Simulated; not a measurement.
# Os4Hf4, PBE: a self-consistent calculation at fixed positions

Program: an electronic-structure code (development build), plane waves with its own PAW datasets. The cell is a crystal's, with a point defect. It was generated, and needn't be a real material.

## Input

Lengths are in Å, energies in eV and positions fractional. Keys for the starting density, mixing and convergence are left out.

```yaml
crystal:
  lattice:
    - [6.46823, 0.016964, -0.063912]
    - [0.016964, 6.473261, 0.016762]
    - [-0.031956, 0.008381, 3.319966]
  atoms:
    - { symbol: Os, position: [0.246557, 0.255398, 0.51196] }
    - { symbol: Os, position: [0.242886, 0.746118, 0.499478] }
    - { symbol: Os, position: [0.762265, 0.245242, 0.487184] }
    - { symbol: Hf, position: [0.741467, 0.753346, 0.497505] }
    - { symbol: Hf, position: [0.002974, 0.994228, 0.019151] }
    - { symbol: Hf, position: [0.001348, 0.490563, 0.022401] }
    - { symbol: Hf, position: [0.490578, 0.999988, 0.99399] }
    - { symbol: Os, position: [0.490036, 0.493904, 0.997683] }
kpoints:
  mp_grid: { grid: [3, 3, 5], shift: [0.5, 0.5, 0.0] }
magnetization:
  spin_polarized: false
scf:
  occupations: { method: fermi_dirac }
  lower_state_search: "off"
hamiltonian:
  pseudopotentials: { kind: paw }
  xc: pbe
basis:
  ecutwfc: 420
```

## Result

- Free energy: -108424.5507 eV per cell, -13553.0688 eV per atom (its zero depends on the PAW datasets)
- Energy extrapolated to zero smearing: -108424.4466 eV per cell
- Valence electrons: 168
- k-points at the start of the run: 23
- Spin: not polarised

Electrons near each atom are the smooth valence density's integral over a sphere (radii in Å: Os 1.40, Hf 1.40). The spheres may overlap, only waves up to 11 Å⁻¹ are summed, and the values aren't ionic charges.

| Atom | Electrons |
|---|---|
| Os 1 | 14.88 |
| Os 2 | 14.87 |
| Os 3 | 14.83 |
| Hf 4 | 24.34 |
| Hf 5 | 24.33 |
| Hf 6 | 24.29 |
| Hf 7 | 24.23 |
| Os 8 | 14.69 |

Long-wave Fourier components of the smooth valence density, as its integral over the cell times exp(-iG·r), in electrons:

| h k l | d, Å | Re | Im |
|---|---|---|---|
| 0 1 0 | 6.473 | 9.65 | 8.45 |
| 1 0 0 | 6.467 | 10.3 | 6.58 |
| 1 1 0 | 4.587 | -18.2 | -1.05 |
| 1 -1 0 | 4.563 | 0.07 | 2.68 |
| 0 0 1 | 3.320 | 16.8 | -4.39 |
| 0 2 0 | 3.237 | 16.8 | 4.56 |
| 2 0 0 | 3.234 | 17.0 | 0.57 |
| 1 0 -1 | 2.977 | 6.08 | -4.96 |
| 0 1 1 | 2.960 | 8.42 | -8.25 |
| 0 1 -1 | 2.947 | 8.04 | -9.87 |
| 1 0 1 | 2.930 | 9.30 | -15.5 |
| 1 2 0 | 2.901 | 7.94 | -7.64 |
| 2 1 0 | 2.899 | 11.8 | -8.26 |
| 1 -2 0 | 2.888 | 7.71 | -12.7 |

This state isn't known to be the ground state.
